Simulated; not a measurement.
# TlO2Dy, r2SCAN: a self-consistent calculation at fixed positions

Program: an electronic-structure code (development build), plane waves with its own PAW datasets. The cell is a known structure type with other elements put in, then strained and with its atoms displaced. It was generated, and needn't be a real material.

## Input

Lengths are in Å, energies in eV and positions fractional. Keys for the starting density, mixing and convergence are left out.

```yaml
crystal:
  lattice:
    - [3.331837, 0.001935, 0.001066]
    - [-1.664243, 2.885253, 3.4e-05]
    - [-1.66338, 0.962322, 6.210766]
  atoms:
    - { symbol: Tl, position: [0.944084, 0.040929, 0.993259] }
    - { symbol: O, position: [0.314975, 0.775352, 0.725801] }
    - { symbol: O, position: [0.621262, 0.176376, 0.32454] }
    - { symbol: Dy, position: [0.547613, 0.566332, 0.52107] }
kpoints:
  mp_grid: { grid: [6, 6, 3], shift: [0.0, 0.0, 0.5] }
magnetization:
  spin_polarized: false
scf:
  occupations: { method: fermi_dirac, width: 0.0216 }
  lower_state_search: standard
hamiltonian:
  pseudopotentials: { kind: paw }
  xc: r2scan
basis:
  ecutwfc: 500
```

## Result

- Free energy: -23212.0396 eV per cell, -5803.0099 eV per atom (its zero depends on the PAW datasets)
- Energy extrapolated to zero smearing: -23212.0250 eV per cell
- Valence electrons: 45
- k-points at the start of the run: 56
- Spin: not polarised

Electrons near each atom are the smooth valence density's integral over a sphere (radii in Å: Tl 1.40, O 0.95, Dy 1.40). The spheres may overlap, only waves up to 11 Å⁻¹ are summed, and the values aren't ionic charges.

| Atom | Electrons |
|---|---|
| Tl 1 | 11.32 |
| O 2 | 5.75 |
| O 3 | 5.74 |
| Dy 4 | 18.26 |

Long-wave Fourier components of the smooth valence density, as its integral over the cell times exp(-iG·r), in electrons:

| h k l | d, Å | Re | Im |
|---|---|---|---|
| 0 0 1 | 6.211 | -9.79 | 3.26 |
| 0 0 2 | 3.106 | 12.5 | -0.48 |
| 1 0 0 | 2.853 | -10.4 | 4.86 |
| 0 1 0 | 2.852 | -2.08 | 3.65 |
| 1 -1 -1 | 2.850 | -1.26 | 1.56 |
| 0 1 1 | 2.757 | 7.68 | -7.50 |
| 1 0 -1 | 2.757 | 12.9 | -1.89 |
| 1 -1 0 | 2.756 | 8.74 | 4.56 |
| 1 0 1 | 2.455 | 22.3 | -2.15 |
| 0 1 -1 | 2.453 | 21.5 | -2.66 |
| 1 -1 -2 | 2.452 | 19.0 | 8.39 |
| 0 1 2 | 2.282 | -0.77 | 5.11 |
| 1 0 -2 | 2.281 | 0.59 | 4.98 |
| 1 -1 1 | 2.281 | -5.96 | 3.08 |

This state isn't known to be the ground state.
